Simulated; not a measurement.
# NP, r2SCAN: a self-consistent calculation at fixed positions

Program: an electronic-structure code (development build), plane waves with its own PAW datasets. The cell is a known structure type with other elements put in, at an estimated volume, with no exact symmetry. It was generated, and needn't be a real material.

## Input

Lengths are in Å, energies in eV and positions fractional. Keys for the starting density, mixing and convergence are left out.

```yaml
crystal:
  lattice:
    - [0.01315524, 2.28897393, 2.24680358]
    - [2.24169306, 0.05053786, 2.20942096]
    - [2.20255513, 2.21245339, 0.08967578]
  atoms:
    - { symbol: "N", position: [0.973127, 0.89169, 0.04466] }
    - { symbol: P, position: [0.503708, 0.467399, 0.541576] }
kpoints:
  mp_grid: { grid: [7, 7, 7], shift: [0.5, 0.0, 0.0] }
magnetization:
  spin_polarized: false
scf:
  occupations: { method: fermi_dirac }
  lower_state_search: "off"
hamiltonian:
  pseudopotentials: { kind: paw }
  xc: r2scan
basis:
  ecutwfc: 500
```

## Result

- Free energy: -1141.8278 eV per cell, -570.9139 eV per atom (its zero depends on the PAW datasets)
- Energy extrapolated to zero smearing: -1141.8245 eV per cell
- Valence electrons: 10
- k-points at the start of the run: 172
- Spin: not polarised

Electrons near each atom are the smooth valence density's integral over a sphere (radii in Å: N 1.02, P 1.39). The spheres may overlap, only waves up to 11 Å⁻¹ are summed, and the values aren't ionic charges.

| Atom | Electrons |
|---|---|
| N 1 | 4.79 |
| P 2 | 4.60 |

Long-wave Fourier components of the smooth valence density, as its integral over the cell times exp(-iG·r), in electrons:

| h k l | d, Å | Re | Im |
|---|---|---|---|
| 1 1 1 | 2.608 | 1.36 | 1.58 |
| 1 0 0 | 2.587 | 1.76 | 0.49 |
| 0 1 0 | 2.529 | 1.22 | 1.52 |
| 0 0 1 | 2.470 | 1.73 | -0.52 |
| 1 0 1 | 2.223 | 3.02 | -0.42 |
| 0 1 1 | 2.215 | 2.85 | 0.97 |
| 1 1 0 | 2.180 | 2.10 | 1.97 |
| 2 1 1 | 1.603 | 0.79 | 0.86 |
| 1 -1 0 | 1.579 | 0.92 | -0.56 |
| 1 2 1 | 1.573 | 0.21 | 1.09 |
| 1 1 2 | 1.559 | 0.95 | 0.38 |
| 1 0 -1 | 1.535 | 0.82 | 0.44 |
| 0 1 -1 | 1.513 | 0.43 | 0.77 |
| 2 0 1 | 1.361 | 0.89 | -0.04 |

This state isn't known to be the ground state.
